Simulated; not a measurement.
# Mg2Sb2Eu, PBE: a self-consistent calculation at fixed positions

Program: an electronic-structure code (development build), plane waves with its own PAW datasets. The cell is strained, with displaced atoms. It was generated, and needn't be a real material.

## Input

Lengths are in Å, energies in eV and positions fractional. Keys for the starting density, mixing and convergence are left out.

```yaml
crystal:
  lattice:
    - [4.58905, 0.070537, -0.005538]
    - [-2.233438, 3.999892, -0.093169]
    - [-0.00911, -0.18225, 8.015355]
  atoms:
    - { symbol: Mg, position: [0.386559, 0.675695, 0.678818] }
    - { symbol: Mg, position: [0.656318, 0.338078, 0.403564] }
    - { symbol: Sb, position: [0.710587, 0.331139, 0.705884] }
    - { symbol: Sb, position: [0.297566, 0.68481, 0.285214] }
    - { symbol: Eu, position: [0.953953, 0.961843, 0.978962], spin: 7.0 }
kpoints:
  mp_grid: { grid: [5, 5, 3], shift: [0.0, 0.0, 0.0] }
magnetization:
  spin_polarized: true
scf:
  occupations: { method: fermi_dirac }
  lower_state_search: "off"
hamiltonian:
  pseudopotentials: { kind: paw }
  xc: pbe
basis:
  ecutwfc: 420
```

## Result

- Free energy: -25585.2827 eV per cell, -5117.0565 eV per atom (its zero depends on the PAW datasets)
- Energy extrapolated to zero smearing: -25585.2509 eV per cell
- Valence electrons: 67
- k-points at the start of the run: 38
- Spin: collinear
- Total spin moment of the cell: about 7.0 μB

Electrons near each atom are the smooth valence density's integral over a sphere (radii in Å: Mg 1.40, Sb 1.40, Eu 1.40). The spheres may overlap, only waves up to 11 Å⁻¹ are summed, and the values aren't ionic charges. The spin moments are the program's own, from other spheres that don't overlap.

| Atom | Electrons | Spin moment, μB |
|---|---|---|
| Mg 1 | 9.06 | 0.01 |
| Mg 2 | 9.11 | -0.01 |
| Sb 3 | 13.45 | -0.02 |
| Sb 4 | 13.21 | -0.04 |
| Eu 5 | 14.74 | 6.86 |

Long-wave Fourier components of the smooth valence density, as its integral over the cell times exp(-iG·r), in electrons:

| h k l | d, Å | Re | Im |
|---|---|---|---|
| 0 0 1 | 8.009 | -3.32 | 4.83 |
| 1 0 0 | 4.040 | -4.89 | 5.02 |
| 0 1 0 | 4.030 | -5.89 | 3.67 |
| 0 0 2 | 4.004 | -9.96 | 3.34 |
| 1 -1 0 | 3.936 | -9.54 | 0.65 |
| 0 1 -1 | 3.669 | 10.2 | 5.71 |
| 1 0 -1 | 3.643 | 29.7 | 0.38 |
| 1 0 1 | 3.572 | 6.42 | -1.34 |
| 1 -1 1 | 3.563 | 20.6 | 5.54 |
| 0 1 1 | 3.535 | 25.0 | 5.15 |
| 1 -1 -1 | 3.503 | 15.4 | 1.51 |
| 0 1 -2 | 2.909 | 13.9 | -6.77 |
| 1 0 -2 | 2.880 | 16.5 | 4.80 |
| 1 -1 2 | 2.838 | 25.5 | -4.39 |

This state isn't known to be the ground state.
